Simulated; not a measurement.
# Co2O2Br2, PBE with spin-orbit coupling: a self-consistent calculation at fixed positions

Program: an electronic-structure code (development build), plane waves with its own PAW datasets. The cell is a known structure type with other elements put in, at an estimated volume. It was generated, and needn't be a real material.

## Input

Lengths are in Å, energies in eV and positions fractional. Keys for the starting density, mixing and convergence are left out.

```yaml
crystal:
  lattice:
    - [3.742069, 0.0, 0.0]
    - [0.0, 3.445629, 0.0]
    - [0.0, 0.0, 8.427808]
  atoms:
    - { symbol: Co, position: [0.25, 0.75, 0.1108], spin: 3, spin_axis: [0.44721, 0.0, 0.89443] }
    - { symbol: Co, position: [0.75, 0.25, 0.8892], spin: 3, spin_axis: [0.44721, 0.0, -0.89443] }
    - { symbol: O, position: [0.25, 0.25, 0.945] }
    - { symbol: O, position: [0.75, 0.75, 0.055] }
    - { symbol: Br, position: [0.25, 0.25, 0.328] }
    - { symbol: Br, position: [0.75, 0.75, 0.672] }
kpoints:
  mp_grid: { grid: [5, 5, 2], shift: [0.5, 0.5, 0.5] }
magnetization:
  noncollinear: true
  spin_orbit: true
scf:
  occupations: { method: cold, width: 0.011 }
hamiltonian:
  pseudopotentials: { kind: paw_fr }
  xc: pbe
basis:
  ecutwfc: 420
```

## Result

- Free energy: -16952.8495 eV per cell, -2825.4749 eV per atom (its zero depends on the PAW datasets)
- Energy extrapolated to zero smearing: -16952.8494 eV per cell
- Valence electrons: 60
- k-points at the start of the run: 13
- Spin: spinor wavefunctions
- Total spin moment of the cell: about (0.8, 0.0, 0.0) μB

Electrons near each atom are the smooth valence density's integral over a sphere (radii in Å: Co 1.39, O 0.95, Br 1.40). The spheres may overlap, only waves up to 11 Å⁻¹ are summed, and the values aren't ionic charges. The spin moments are the program's own, under a smooth weight round each atom that overlaps its neighbours', so an atom can show some of a neighbour's spin and they needn't add up to the total.

| Atom | Electrons | Spin moment (x, y, z), μB |
|---|---|---|
| Co 1 | 16.62 | 0.31, 0.00, 1.99 |
| Co 2 | 16.62 | 0.31, 0.00, -1.99 |
| O 3 | 5.59 | 0.06, 0.00, -0.29 |
| O 4 | 5.59 | 0.06, 0.00, 0.29 |
| Br 5 | 6.02 | 0.02, 0.00, 0.14 |
| Br 6 | 6.02 | 0.02, 0.00, -0.14 |

Long-wave Fourier components of the smooth valence density, as its integral over the cell times exp(-iG·r), in electrons:

| h k l | d, Å | Re | Im |
|---|---|---|---|
| 0 0 1 | 8.428 | 29.8 | 0.00 |
| 0 0 2 | 4.214 | 7.92 | 0.00 |
| 1 0 1 | 3.420 | -19.8 | 0.00 |
| 1 0 -1 | 3.420 | 19.8 | 0.00 |
| 0 1 1 | 3.189 | 13.9 | 0.00 |
| 0 1 -1 | 3.189 | -13.9 | 0.00 |
| 0 0 3 | 2.809 | -2.70 | 0.00 |
| 1 0 2 | 2.798 | -14.3 | 0.00 |
| 1 0 -2 | 2.798 | 14.3 | 0.00 |
| 0 1 2 | 2.667 | 31.7 | 0.00 |
| 0 1 -2 | 2.667 | -31.7 | 0.00 |
| 1 1 0 | 2.535 | 11.0 | 0.00 |
| 1 -1 0 | 2.535 | -11.0 | 0.00 |
| 1 1 1 | 2.427 | 11.4 | 0.00 |

A later search on this cell and these settings reached a state 3.5 meV per atom lower, so the state above isn't the ground state.
